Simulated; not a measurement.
# As2I6, PBEsol with spin-orbit coupling: a self-consistent calculation at fixed positions

Program: an electronic-structure code (development build), plane waves with its own PAW datasets. The cell is strained, with displaced atoms. It was generated, and needn't be a real material.

## Input

Lengths are in Å, energies in eV and positions fractional. Keys for the starting density, mixing and convergence are left out.

```yaml
crystal:
  lattice:
    - [3.007674, -2.623026, -6.163756]
    - [0.082326, 4.099055, -6.06603]
    - [5.000246, 6.83233, 0.05751]
  atoms:
    - { symbol: As, position: [0.157117, 0.629509, 0.580456] }
    - { symbol: As, position: [0.764472, 0.435912, 0.387333] }
    - { symbol: I, position: [0.424948, 0.832595, 0.239809] }
    - { symbol: I, position: [0.760855, 0.162916, 0.234984] }
    - { symbol: I, position: [0.087837, 0.465068, 0.264929] }
    - { symbol: I, position: [0.569697, 0.14557, 0.731044] }
    - { symbol: I, position: [0.242346, 0.792899, 0.772619] }
    - { symbol: I, position: [0.913766, 0.526891, 0.747741] }
kpoints:
  mp_grid: { grid: [3, 4, 3], shift: [0.0, 0.0, 0.0] }
magnetization:
  noncollinear: true
  spin_orbit: true
scf:
  occupations: { method: fermi_dirac }
hamiltonian:
  pseudopotentials: { kind: paw_fr }
  xc: pbesol
basis:
  ecutwfc: 420
```

## Result

- Free energy: -54238.2655 eV per cell, -6779.7832 eV per atom (its zero depends on the PAW datasets)
- Energy extrapolated to zero smearing: -54238.2647 eV per cell
- Valence electrons: 132
- k-points at the start of the run: 19
- Spin: spinor wavefunctions, with every site's spin moment under 0.01 μB

Electrons near each atom are the smooth valence density's integral over a sphere (radii in Å: As 1.40, I 1.40). The spheres may overlap, only waves up to 11 Å⁻¹ are summed, and the values aren't ionic charges.

| Atom | Electrons |
|---|---|
| As 1 | 13.75 |
| As 2 | 13.90 |
| I 3 | 15.17 |
| I 4 | 15.01 |
| I 5 | 15.03 |
| I 6 | 15.02 |
| I 7 | 15.05 |
| I 8 | 15.07 |

Long-wave Fourier components of the smooth valence density, as its integral over the cell times exp(-iG·r), in electrons:

| h k l | d, Å | Re | Im |
|---|---|---|---|
| 0 0 1 | 7.041 | -21.2 | -2.23 |
| 0 1 1 | 6.171 | 3.49 | 0.14 |
| 1 1 0 | 6.115 | 2.99 | 3.10 |
| 1 0 0 | 5.931 | 8.84 | 1.60 |
| 1 0 -1 | 5.650 | -22.2 | -3.81 |
| 1 1 1 | 5.392 | -23.1 | -6.50 |
| 0 1 0 | 5.280 | -21.4 | 6.04 |
| 0 1 2 | 4.189 | 1.17 | -6.53 |
| 1 1 -1 | 4.102 | 19.6 | -1.87 |
| 1 0 1 | 3.896 | 6.31 | 0.68 |
| 2 1 0 | 3.664 | -7.41 | 4.49 |
| 1 0 -2 | 3.662 | 14.3 | -4.24 |
| 1 2 1 | 3.660 | -12.9 | -8.92 |
| 1 -1 -1 | 3.652 | -18.0 | 10.7 |

This state isn't known to be the ground state.
